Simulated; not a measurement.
# Zn4Tb4, LDA: a self-consistent calculation at fixed positions

Program: an electronic-structure code (development build), plane waves with its own PAW datasets. The cell is strained, with displaced atoms. It was generated, and needn't be a real material.

## Input

Lengths are in Å, energies in eV and positions fractional. Keys for the starting density, mixing and convergence are left out.

```yaml
crystal:
  lattice:
    - [3.620659, 3.627735, -3.629267]
    - [-3.621259, 3.624263, 3.625196]
    - [3.626515, -0.002335, 3.632788]
  atoms:
    - { symbol: Zn, position: [0.252794, 0.241316, 0.54265] }
    - { symbol: Zn, position: [0.728775, 0.748935, 0.504157] }
    - { symbol: Zn, position: [0.5003, 0.023275, 0.000953] }
    - { symbol: Zn, position: [0.025164, 0.50203, 0.016296] }
    - { symbol: Tb, position: [0.988524, 0.996422, 0.016471] }
    - { symbol: Tb, position: [0.484929, 0.476538, 0.978679] }
    - { symbol: Tb, position: [0.733348, 0.281526, 0.468937] }
    - { symbol: Tb, position: [0.237808, 0.753371, 0.506662] }
kpoints:
  mp_grid: { grid: [3, 3, 4], shift: [0.0, 0.0, 0.0] }
magnetization:
  spin_polarized: false
scf:
  occupations: { method: gaussian, width: 0.038 }
  lower_state_search: "off"
hamiltonian:
  pseudopotentials: { kind: paw }
  xc: lda
basis:
  ecutwfc: 420
```

## Result

- Free energy: -51901.2335 eV per cell, -6487.6542 eV per atom (its zero depends on the PAW datasets)
- Energy extrapolated to zero smearing: -51901.1386 eV per cell
- Valence electrons: 124
- k-points at the start of the run: 19
- Spin: not polarised

Electrons near each atom are the smooth valence density's integral over a sphere (radii in Å: Zn 1.40, Tb 1.40). The spheres may overlap, only waves up to 11 Å⁻¹ are summed, and the values aren't ionic charges.

| Atom | Electrons |
|---|---|
| Zn 1 | 11.23 |
| Zn 2 | 11.21 |
| Zn 3 | 11.21 |
| Zn 4 | 11.22 |
| Tb 5 | 16.92 |
| Tb 6 | 16.91 |
| Tb 7 | 16.89 |
| Tb 8 | 16.92 |

Long-wave Fourier components of the smooth valence density, as its integral over the cell times exp(-iG·r), in electrons:

| h k l | d, Å | Re | Im |
|---|---|---|---|
| 1 0 0 | 5.922 | -2.21 | -2.20 |
| 0 1 0 | 5.918 | -2.31 | -3.17 |
| 0 0 1 | 5.133 | 0.41 | 0.01 |
| 1 -1 0 | 5.125 | 0.86 | -5.68 |
| 1 0 -1 | 3.882 | -3.96 | 2.16 |
| 0 1 1 | 3.878 | 1.48 | -5.51 |
| 0 1 -1 | 3.877 | 2.68 | -2.21 |
| 1 0 1 | 3.876 | 7.37 | -5.70 |
| 1 -1 -1 | 3.630 | 15.5 | -1.43 |
| 1 1 0 | 3.626 | 15.5 | 5.27 |
| 1 -1 1 | 3.624 | 14.9 | 10.7 |
| 2 -1 0 | 3.092 | -0.09 | 5.29 |
| 1 -2 0 | 3.090 | 6.95 | 0.47 |
| 1 1 -1 | 2.963 | -0.16 | 11.4 |

This state isn't known to be the ground state.
